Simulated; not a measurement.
# Au4F20Cu4, r2SCAN: a self-consistent calculation at fixed positions

Program: an electronic-structure code (development build), plane waves with its own PAW datasets. The cell is strained, with displaced atoms. It was generated, and needn't be a real material.

## Input

Lengths are in Å, energies in eV and positions fractional. Keys for the starting density, mixing and convergence are left out.

```yaml
crystal:
  lattice:
    - [5.594564, -5.046151, -0.011147]
    - [5.677251, 5.065305, -0.015506]
    - [-1.171464, -2.273877, 7.105639]
  atoms:
    - { symbol: Au, position: [0.005241, 0.989891, 0.001851] }
    - { symbol: Au, position: [0.008146, 0.013224, 0.499319] }
    - { symbol: Au, position: [0.512925, 0.482224, 0.013221] }
    - { symbol: Au, position: [0.504673, 0.520088, 0.51349] }
    - { symbol: F, position: [0.932603, 0.203399, 0.40938] }
    - { symbol: F, position: [0.937204, 0.200108, 0.913553] }
    - { symbol: F, position: [0.438444, 0.719062, 0.416444] }
    - { symbol: F, position: [0.42672, 0.687304, 0.906695] }
    - { symbol: F, position: [0.559749, 0.324651, 0.091711] }
    - { symbol: F, position: [0.564813, 0.294116, 0.585814] }
    - { symbol: F, position: [0.062292, 0.796102, 0.101541] }
    - { symbol: F, position: [0.0552, 0.829687, 0.614507] }
    - { symbol: F, position: [0.995747, 0.469511, 0.236672] }
    - { symbol: F, position: [0.998831, 0.48865, 0.764863] }
    - { symbol: F, position: [0.49894, 0.980904, 0.2285] }
    - { symbol: F, position: [0.506097, 0.010573, 0.752951] }
    - { symbol: F, position: [0.765647, 0.897972, 0.430087] }
    - { symbol: F, position: [0.771325, 0.922773, 0.9145] }
    - { symbol: F, position: [0.275033, 0.43132, 0.43884] }
    - { symbol: F, position: [0.297248, 0.411426, 0.928521] }
    - { symbol: F, position: [0.738797, 0.59358, 0.055271] }
    - { symbol: F, position: [0.702986, 0.564821, 0.55522] }
    - { symbol: F, position: [0.223908, 0.10208, 0.083784] }
    - { symbol: F, position: [0.227176, 0.081806, 0.547477] }
    - { symbol: Cu, position: [0.992746, 0.502119, 0.008919] }
    - { symbol: Cu, position: [0.997279, 0.494573, 0.474811] }
    - { symbol: Cu, position: [0.492635, 0.994568, 0.996588] }
    - { symbol: Cu, position: [0.501564, 0.001082, 0.483749] }
kpoints:
  mp_grid: { grid: [3, 3, 3], shift: [0.0, 0.0, 0.0] }
magnetization:
  spin_polarized: false
scf:
  occupations: { method: fermi_dirac }
  lower_state_search: "off"
hamiltonian:
  pseudopotentials: { kind: paw }
  xc: r2scan
basis:
  ecutwfc: 500
```

## Result

- Free energy: -95346.9908 eV per cell, -3405.2497 eV per atom (its zero depends on the PAW datasets)
- Energy extrapolated to zero smearing: -95346.8723 eV per cell
- Valence electrons: 292
- k-points at the start of the run: 14
- Spin: not polarised

Electrons near each atom are the smooth valence density's integral over a sphere (radii in Å: Au 1.40, F 0.96, Cu 1.40). The spheres may overlap, only waves up to 11 Å⁻¹ are summed, and the values aren't ionic charges.

| Atom | Electrons |
|---|---|
| Au 1 | 18.11 |
| Au 2 | 18.47 |
| Au 3 | 19.66 |
| Au 4 | 19.14 |
| F 5 | 6.78 |
| F 6 | 6.70 |
| F 7 | 6.73 |
| F 8 | 6.70 |
| F 9 | 7.32 |
| F 10 | 6.70 |
| F 11 | 6.74 |
| F 12 | 6.74 |
| F 13 | 6.80 |
| F 14 | 6.71 |
| F 15 | 6.75 |
| F 16 | 6.71 |
| F 17 | 6.66 |
| F 18 | 6.68 |
| F 19 | 6.73 |
| F 20 | 6.73 |
| F 21 | 6.72 |
| F 22 | 7.10 |
| F 23 | 6.69 |
| F 24 | 6.80 |
| Cu 25 | 18.96 |
| Cu 26 | 18.54 |
| Cu 27 | 18.76 |
| Cu 28 | 18.51 |

Long-wave Fourier components of the smooth valence density, as its integral over the cell times exp(-iG·r), in electrons:

| h k l | d, Å | Re | Im |
|---|---|---|---|
| 1 0 0 | 7.429 | -1.58 | 1.54 |
| 0 1 0 | 7.139 | -0.31 | -1.59 |
| 0 0 1 | 7.102 | 1.49 | -5.26 |
| 0 1 -1 | 6.153 | -2.29 | -2.37 |
| 1 1 0 | 5.561 | -14.1 | -8.74 |
| 1 0 1 | 5.493 | 0.88 | -2.67 |
| 1 0 -1 | 4.837 | 2.86 | 3.78 |
| 1 -1 0 | 4.815 | -1.65 | -0.99 |
| 1 1 -1 | 4.771 | 2.46 | -1.08 |
| 1 -1 1 | 4.708 | -1.51 | -2.86 |
| 0 1 1 | 4.365 | -2.73 | 2.17 |
| 1 1 1 | 4.069 | -6.67 | 12.9 |
| 0 2 -1 | 3.720 | -2.25 | 9.26 |
| 2 0 0 | 3.715 | 128 | -0.61 |

This state isn't known to be the ground state.
